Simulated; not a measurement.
# Tl6SnRb2, PBE: a self-consistent calculation at fixed positions

Program: an electronic-structure code (development build), plane waves with its own PAW datasets. The cell is a known structure type with other elements put in, at an estimated volume. It was generated, and needn't be a real material.

## Input

Lengths are in Å, energies in eV and positions fractional. Keys for the starting density, mixing and convergence are left out.

```yaml
crystal:
  lattice:
    - [0.0, 5.225442, 5.225442]
    - [5.225442, 0.0, 5.225442]
    - [5.225442, 5.225442, 0.0]
  atoms:
    - { symbol: Tl, position: [0.74535, 0.25465, 0.25465] }
    - { symbol: Tl, position: [0.25465, 0.74535, 0.25465] }
    - { symbol: Tl, position: [0.25465, 0.74535, 0.74535] }
    - { symbol: Tl, position: [0.74535, 0.25465, 0.74535] }
    - { symbol: Tl, position: [0.25465, 0.25465, 0.74535] }
    - { symbol: Tl, position: [0.74535, 0.74535, 0.25465] }
    - { symbol: Sn, position: [0.5, 0.5, 0.5] }
    - { symbol: Rb, position: [0.25, 0.25, 0.25] }
    - { symbol: Rb, position: [0.75, 0.75, 0.75] }
kpoints:
  mp_grid: { grid: [3, 3, 3], shift: [0.0, 0.0, 0.0] }
magnetization:
  spin_polarized: false
scf:
  occupations: { method: tetrahedron }
  lower_state_search: "off"
hamiltonian:
  pseudopotentials: { kind: paw }
  xc: pbe
basis:
  ecutwfc: 420
```

## Result

- Free energy: -81219.1180 eV per cell, -9024.3464 eV per atom (its zero depends on the PAW datasets)
- Valence electrons: 110
- k-points at the start of the run: 4
- Spin: not polarised

Electrons near each atom are the smooth valence density's integral over a sphere (radii in Å: Tl 1.40, Sn 1.40, Rb 1.40). The spheres may overlap, only waves up to 11 Å⁻¹ are summed, and the values aren't ionic charges.

| Atom | Electrons |
|---|---|
| Tl 1 | 11.37 |
| Tl 2 | 11.37 |
| Tl 3 | 11.37 |
| Tl 4 | 11.37 |
| Tl 5 | 11.37 |
| Tl 6 | 11.37 |
| Sn 7 | 12.93 |
| Rb 8 | 7.49 |
| Rb 9 | 7.49 |

Long-wave Fourier components of the smooth valence density, as its integral over the cell times exp(-iG·r), in electrons:

| h k l | d, Å | Re | Im |
|---|---|---|---|
| 0 0 1 | 6.034 | -13.8 | 0.00 |
| 0 1 0 | 6.034 | -13.8 | 0.00 |
| 1 0 0 | 6.034 | -13.8 | 0.00 |
| 1 1 1 | 6.034 | -13.8 | 0.00 |
| 0 1 1 | 5.225 | 18.8 | 0.00 |
| 1 0 1 | 5.225 | 18.8 | 0.00 |
| 1 1 0 | 5.225 | 18.8 | 0.00 |
| 0 1 -1 | 3.695 | 3.30 | 0.00 |
| 1 0 -1 | 3.695 | 3.30 | 0.00 |
| 1 1 2 | 3.695 | 3.30 | 0.00 |
| 1 2 1 | 3.695 | 3.30 | 0.00 |
| 1 -1 0 | 3.695 | 3.30 | 0.00 |
| 2 1 1 | 3.695 | 3.30 | 0.00 |
| 0 1 2 | 3.151 | -8.09 | 0.00 |

This state isn't known to be the ground state.
